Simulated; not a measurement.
# YBiPd, PBE: a self-consistent calculation at fixed positions

Program: an electronic-structure code (development build), plane waves with its own PAW datasets. The cell is disordered. It was generated, and needn't be a real material.

## Input

Lengths are in Å, energies in eV and positions fractional. Keys for the starting density, mixing and convergence are left out.

```yaml
crystal:
  lattice:
    - [4.709703, 0.114268, -0.067496]
    - [-0.437787, 4.292792, -0.658965]
    - [0.296992, 0.233131, 3.77864]
  atoms:
    - { symbol: "Y", position: [0.18387, 0.841292, 0.872224] }
    - { symbol: Bi, position: [0.626111, 0.383841, 0.926626] }
    - { symbol: Pd, position: [0.034062, 0.327949, 0.385301] }
kpoints:
  mp_grid: { grid: [4, 4, 5], shift: [0.5, 0.0, 0.5] }
magnetization:
  spin_polarized: false
scf:
  occupations: { method: fermi_dirac }
  lower_state_search: "off"
hamiltonian:
  pseudopotentials: { kind: paw }
  xc: pbe
basis:
  ecutwfc: 420
```

## Result

- Free energy: -23219.4200 eV per cell, -7739.8067 eV per atom (its zero depends on the PAW datasets)
- Energy extrapolated to zero smearing: -23219.3997 eV per cell
- Valence electrons: 44
- k-points at the start of the run: 40
- Spin: not polarised

Electrons near each atom are the smooth valence density's integral over a sphere (radii in Å: Y 1.40, Bi 1.40, Pd 1.40). The spheres may overlap, only waves up to 11 Å⁻¹ are summed, and the values aren't ionic charges.

| Atom | Electrons |
|---|---|
| Y 1 | 8.91 |
| Bi 2 | 13.01 |
| Pd 3 | 17.38 |

Long-wave Fourier components of the smooth valence density, as the integral over the cell of the density times exp(-iG·r), in electrons:

| h k l | d, Å | Re | Im |
|---|---|---|---|
| 1 0 0 | 4.691 | 9.79 | -2.21 |
| 0 1 0 | 4.334 | -10.9 | -13.9 |
| 0 0 1 | 3.773 | 3.17 | 0.13 |
| 1 -1 0 | 3.297 | -6.12 | -1.43 |
| 1 1 0 | 3.080 | 5.58 | -10.4 |
| 1 0 1 | 3.028 | -12.9 | -4.97 |
| 0 1 -1 | 2.987 | 8.37 | 3.03 |
| 1 0 -1 | 2.859 | -10.9 | 11.5 |
| 0 1 1 | 2.723 | -6.10 | 8.40 |
| 1 -1 1 | 2.634 | 13.0 | -15.9 |
| 1 1 -1 | 2.419 | 16.8 | -4.90 |
| 1 -1 -1 | 2.355 | -10.0 | -14.3 |
| 1 1 1 | 2.354 | 8.16 | 13.7 |
| 2 0 0 | 2.345 | 5.67 | -12.4 |

This state isn't known to be the ground state.
